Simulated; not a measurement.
# Gd2CoO5, PBE: a self-consistent calculation at fixed positions

Program: an electronic-structure code (development build), plane waves with its own PAW datasets. The cell is a crystal's, with a point defect. It was generated, and needn't be a real material.

## Input

Lengths are in Å, energies in eV and positions fractional. Keys for the starting density, mixing and convergence are left out.

```yaml
crystal:
  lattice:
    - [-0.019157, 5.800967, 0.111393]
    - [3.74695, -0.012325, -0.088258]
    - [1.999911, 2.783878, -5.714724]
  atoms:
    - { symbol: Gd, position: [0.995414, 0.008524, 0.002181] }
    - { symbol: Gd, position: [0.294256, 0.791979, 0.405045] }
    - { symbol: Co, position: [0.498459, 0.501199, 0.000213] }
    - { symbol: O, position: [0.503965, 0.994503, 0.998748] }
    - { symbol: O, position: [0.10874, 0.36432, 0.293229] }
    - { symbol: O, position: [0.595266, 0.350622, 0.293488] }
    - { symbol: O, position: [0.887036, 0.647889, 0.706358] }
    - { symbol: O, position: [0.405677, 0.648984, 0.70324] }
kpoints:
  mp_grid: { grid: [4, 5, 3], shift: [0.5, 0.0, 0.0] }
magnetization:
  spin_polarized: false
scf:
  occupations: { method: fermi_dirac }
  lower_state_search: "off"
hamiltonian:
  pseudopotentials: { kind: paw }
  xc: pbe
basis:
  ecutwfc: 420
```

## Result

- Free energy: -26615.0396 eV per cell, -3326.8799 eV per atom (its zero depends on the PAW datasets)
- Energy extrapolated to zero smearing: -26614.2027 eV per cell
- Valence electrons: 83
- k-points at the start of the run: 30
- Spin: not polarised

Electrons near each atom are the smooth valence density's integral over a sphere (radii in Å: Gd 1.40, Co 1.39, O 0.95). The spheres may overlap, only waves up to 11 Å⁻¹ are summed, and the values aren't ionic charges.

| Atom | Electrons |
|---|---|
| Gd 1 | 15.52 |
| Gd 2 | 15.89 |
| Co 3 | 16.94 |
| O 4 | 5.63 |
| O 5 | 5.49 |
| O 6 | 5.48 |
| O 7 | 5.42 |
| O 8 | 5.45 |

Long-wave Fourier components of the smooth valence density, as its integral over the cell times exp(-iG·r), in electrons:

| h k l | d, Å | Re | Im |
|---|---|---|---|
| 0 0 1 | 5.718 | 17.1 | -8.54 |
| 1 0 0 | 5.253 | -10.8 | -13.3 |
| 1 0 1 | 5.093 | -11.3 | 13.6 |
| 0 1 1 | 3.609 | -4.43 | -11.6 |
| 0 1 0 | 3.509 | -5.57 | 11.2 |
| 1 0 -1 | 3.243 | 3.23 | 7.54 |
| 1 -1 0 | 3.153 | 8.44 | 1.56 |
| 1 1 1 | 3.138 | 9.22 | -1.09 |
| 1 0 2 | 3.131 | 2.98 | -6.44 |
| 2 0 1 | 2.899 | 19.5 | 0.62 |
| 0 0 2 | 2.859 | 15.5 | 8.81 |
| 1 -1 -1 | 2.834 | 25.8 | -4.70 |
| 1 1 2 | 2.773 | 25.0 | 4.86 |
| 0 1 2 | 2.736 | 9.93 | 5.25 |

This state isn't known to be the ground state.
